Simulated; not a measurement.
# Ca3C7Ag2, r2SCAN: a self-consistent calculation at fixed positions

Program: an electronic-structure code (development build), plane waves with its own PAW datasets. The cell is a known structure type with other elements put in, at an estimated volume. It was generated, and needn't be a real material.

## Input

Lengths are in Å, energies in eV and positions fractional. Keys for the starting density, mixing and convergence are left out.

```yaml
crystal:
  lattice:
    - [2.579497, 4.467814, 0.0]
    - [-2.579497, 4.467814, 0.0]
    - [0.0, -2.978543, 8.205622]
  atoms:
    - { symbol: Ca, position: [0.1429, 0.1429, 0.4287] }
    - { symbol: Ca, position: [0.8571, 0.8571, 0.5713] }
    - { symbol: C, position: [0.581, 0.581, 0.254] }
    - { symbol: C, position: [0.092, 0.581, 0.254] }
    - { symbol: C, position: [0.581, 0.092, 0.254] }
    - { symbol: C, position: [0.908, 0.419, 0.746] }
    - { symbol: C, position: [0.419, 0.419, 0.746] }
    - { symbol: C, position: [0.419, 0.908, 0.746] }
    - { symbol: C, position: [0.5, 0.5, 0.5] }
    - { symbol: Ca, position: [0.0, 0.0, 0.0] }
    - { symbol: Ag, position: [0.3356, 0.3356, 0.0068] }
    - { symbol: Ag, position: [0.6644, 0.6644, 0.9932] }
kpoints:
  mp_grid: { grid: [4, 4, 3], shift: [0.0, 0.0, 0.0] }
magnetization:
  spin_polarized: false
scf:
  occupations: { method: fermi_dirac, width: 0.0439 }
  lower_state_search: "off"
hamiltonian:
  pseudopotentials: { kind: paw }
  xc: r2scan
basis:
  ecutwfc: 500
```

## Result

- Free energy: -22408.2075 eV per cell, -1867.3506 eV per atom (its zero depends on the PAW datasets)
- Energy extrapolated to zero smearing: -22408.1914 eV per cell
- Valence electrons: 96
- k-points at the start of the run: 17
- Spin: not polarised

Electrons near each atom are the smooth valence density's integral over a sphere (radii in Å: Ca 1.40, C 1.06, Ag 1.40). The spheres may overlap, only waves up to 11 Å⁻¹ are summed, and the values aren't ionic charges.

| Atom | Electrons |
|---|---|
| Ca 1 | 8.37 |
| Ca 2 | 8.37 |
| C 3 | 3.13 |
| C 4 | 3.13 |
| C 5 | 3.13 |
| C 6 | 3.13 |
| C 7 | 3.13 |
| C 8 | 3.13 |
| C 9 | 3.08 |
| Ca 10 | 8.39 |
| Ag 11 | 18.10 |
| Ag 12 | 18.10 |

Long-wave Fourier components of the smooth valence density, as its integral over the cell times exp(-iG·r), in electrons:

| h k l | d, Å | Re | Im |
|---|---|---|---|
| 0 0 1 | 8.206 | 24.2 | 0.00 |
| 0 1 0 | 4.396 | -8.40 | 0.00 |
| 1 1 -1 | 4.396 | -8.39 | 0.00 |
| 1 0 0 | 4.396 | -8.40 | 0.00 |
| 0 1 -1 | 4.200 | -10.1 | 0.00 |
| 1 0 -1 | 4.200 | -10.1 | 0.00 |
| 1 1 0 | 4.200 | -10.1 | 0.00 |
| 0 0 2 | 4.103 | 30.7 | 0.00 |
| 0 1 1 | 3.615 | -15.5 | 0.00 |
| 1 1 -2 | 3.615 | -15.5 | 0.00 |
| 1 0 1 | 3.615 | -15.5 | 0.00 |
| 0 1 -2 | 3.309 | -6.38 | 0.00 |
| 1 0 -2 | 3.309 | -6.38 | 0.00 |
| 1 1 1 | 3.309 | -6.38 | 0.00 |

This state isn't known to be the ground state.
